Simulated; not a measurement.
# BaMoP2O8, a composed functional: a self-consistent calculation at fixed positions

Program: an electronic-structure code (development build), plane waves with its own PAW datasets. The cell is strained, with displaced atoms. It was generated, and needn't be a real material.

## Input

Lengths are in Å, energies in eV and positions fractional. Keys for the starting density, mixing and convergence are left out.

```yaml
crystal:
  lattice:
    - [4.205616, 2.709551, 0.011684]
    - [4.212767, -2.72068, 0.010228]
    - [0.646698, -0.003032, -7.976225]
  atoms:
    - { symbol: Ba, position: [0.007597, 0.988778, 0.99959] }
    - { symbol: Mo, position: [0.006056, 0.002774, 0.499713] }
    - { symbol: P, position: [0.634236, 0.624103, 0.701509] }
    - { symbol: P, position: [0.375873, 0.355538, 0.292015] }
    - { symbol: O, position: [0.288598, 0.753404, 0.685978] }
    - { symbol: O, position: [0.239319, 0.718298, 0.309535] }
    - { symbol: O, position: [0.717654, 0.232966, 0.314254] }
    - { symbol: O, position: [0.763587, 0.278441, 0.687077] }
    - { symbol: O, position: [0.759975, 0.755019, 0.56086] }
    - { symbol: O, position: [0.2223, 0.222382, 0.442152] }
    - { symbol: O, position: [0.69239, 0.686065, 0.887763] }
    - { symbol: O, position: [0.30911, 0.313403, 0.110537] }
kpoints:
  mp_grid: { grid: [4, 4, 3], shift: [0.0, 0.5, 0.5] }
magnetization:
  spin_polarized: false
scf:
  occupations: { method: fermi_dirac }
  lower_state_search: "off"
hamiltonian:
  pseudopotentials: { kind: paw }
  xc: { exchange: { slater: 0.34, b88: 0.66 }, correlation: lda }
basis:
  ecutwfc: 420
```

## Result

- Free energy: -16985.7964 eV per cell, -1415.4830 eV per atom (its zero depends on the PAW datasets)
- Energy extrapolated to zero smearing: -16985.6658 eV per cell
- Valence electrons: 82
- k-points at the start of the run: 24
- Spin: not polarised

Electrons near each atom are the smooth valence density's integral over a sphere (radii in Å: Ba 1.40, Mo 1.40, P 1.39, O 0.95). The spheres may overlap, only waves up to 11 Å⁻¹ are summed, and the values aren't ionic charges.

| Atom | Electrons |
|---|---|
| Ba 1 | 7.29 |
| Mo 2 | 12.93 |
| P 3 | 9.11 |
| P 4 | 8.35 |
| O 5 | 5.87 |
| O 6 | 5.79 |
| O 7 | 5.87 |
| O 8 | 5.87 |
| O 9 | 5.95 |
| O 10 | 5.89 |
| O 11 | 5.78 |
| O 12 | 5.82 |

Long-wave Fourier components of the smooth valence density, as its integral over the cell times exp(-iG·r), in electrons:

| h k l | d, Å | Re | Im |
|---|---|---|---|
| 0 0 1 | 7.978 | -17.4 | 0.11 |
| 0 1 0 | 4.564 | 7.90 | 0.20 |
| 1 0 0 | 4.554 | 8.04 | -0.35 |
| 1 1 0 | 4.196 | 17.2 | -1.50 |
| 0 1 1 | 4.037 | -20.6 | -0.29 |
| 1 0 1 | 4.028 | -20.5 | -0.35 |
| 0 0 2 | 3.989 | 5.31 | -0.41 |
| 0 1 -1 | 3.890 | 6.20 | 1.27 |
| 1 0 -1 | 3.885 | 6.67 | 0.00 |
| 1 1 1 | 3.840 | 5.07 | 1.77 |
| 1 1 -1 | 3.600 | -20.7 | 1.92 |
| 0 1 2 | 3.070 | 13.2 | 0.85 |
| 1 0 2 | 3.065 | 12.9 | 0.03 |
| 1 1 2 | 3.011 | -6.08 | -1.28 |

This state isn't known to be the ground state.
